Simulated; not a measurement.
# Ca3Lu, PBE: a self-consistent calculation at fixed positions

Program: an electronic-structure code (development build), plane waves with its own PAW datasets. The cell is a known structure type with other elements put in, at an estimated volume. It was generated, and needn't be a real material.

## Input

Lengths are in Å, energies in eV and positions fractional. Keys for the starting density, mixing and convergence are left out.

```yaml
crystal:
  lattice:
    - [4.518448, 0.0, 0.0]
    - [0.0, 4.518448, 0.0]
    - [0.0, 0.0, 4.518448]
  atoms:
    - { symbol: Ca, position: [0.0, 0.5, 0.5] }
    - { symbol: Ca, position: [0.5, 0.0, 0.5] }
    - { symbol: Ca, position: [0.5, 0.5, 0.0] }
    - { symbol: Lu, position: [0.0, 0.0, 0.0] }
kpoints:
  mp_grid: { grid: [4, 4, 4], shift: [0.5, 0.5, 0.5] }
magnetization:
  spin_polarized: false
scf:
  occupations: { method: gaussian, width: 0.0738 }
  lower_state_search: "off"
hamiltonian:
  pseudopotentials: { kind: paw }
  xc: pbe
basis:
  ecutwfc: 420
```

## Result

- Free energy: -20179.2496 eV per cell, -5044.8124 eV per atom (its zero depends on the PAW datasets)
- Energy extrapolated to zero smearing: -20179.2411 eV per cell
- Valence electrons: 55
- k-points at the start of the run: 4
- Spin: not polarised

Electrons near each atom are the smooth valence density's integral over a sphere (radii in Å: Ca 1.40, Lu 1.40). The spheres may overlap, only waves up to 11 Å⁻¹ are summed, and the values aren't ionic charges.

| Atom | Electrons |
|---|---|
| Ca 1 | 8.78 |
| Ca 2 | 8.78 |
| Ca 3 | 8.78 |
| Lu 4 | 23.09 |

Long-wave Fourier components of the smooth valence density, as its integral over the cell times exp(-iG·r), in electrons:

| h k l | d, Å | Re | Im |
|---|---|---|---|
| 0 0 1 | 4.518 | 13.3 | 0.00 |
| 0 1 0 | 4.518 | 13.3 | 0.00 |
| 1 0 0 | 4.518 | 13.3 | 0.00 |
| 0 1 1 | 3.195 | 11.8 | 0.00 |
| 0 1 -1 | 3.195 | 11.8 | 0.00 |
| 1 0 1 | 3.195 | 11.8 | 0.00 |
| 1 0 -1 | 3.195 | 11.8 | 0.00 |
| 1 1 0 | 3.195 | 11.8 | 0.00 |
| 1 -1 0 | 3.195 | 11.8 | 0.00 |
| 1 1 1 | 2.609 | 30.4 | 0.00 |
| 1 1 -1 | 2.609 | 30.4 | 0.00 |
| 1 -1 1 | 2.609 | 30.4 | 0.00 |
| 1 -1 -1 | 2.609 | 30.4 | 0.00 |
| 0 0 2 | 2.259 | 27.0 | 0.00 |

This state isn't known to be the ground state.
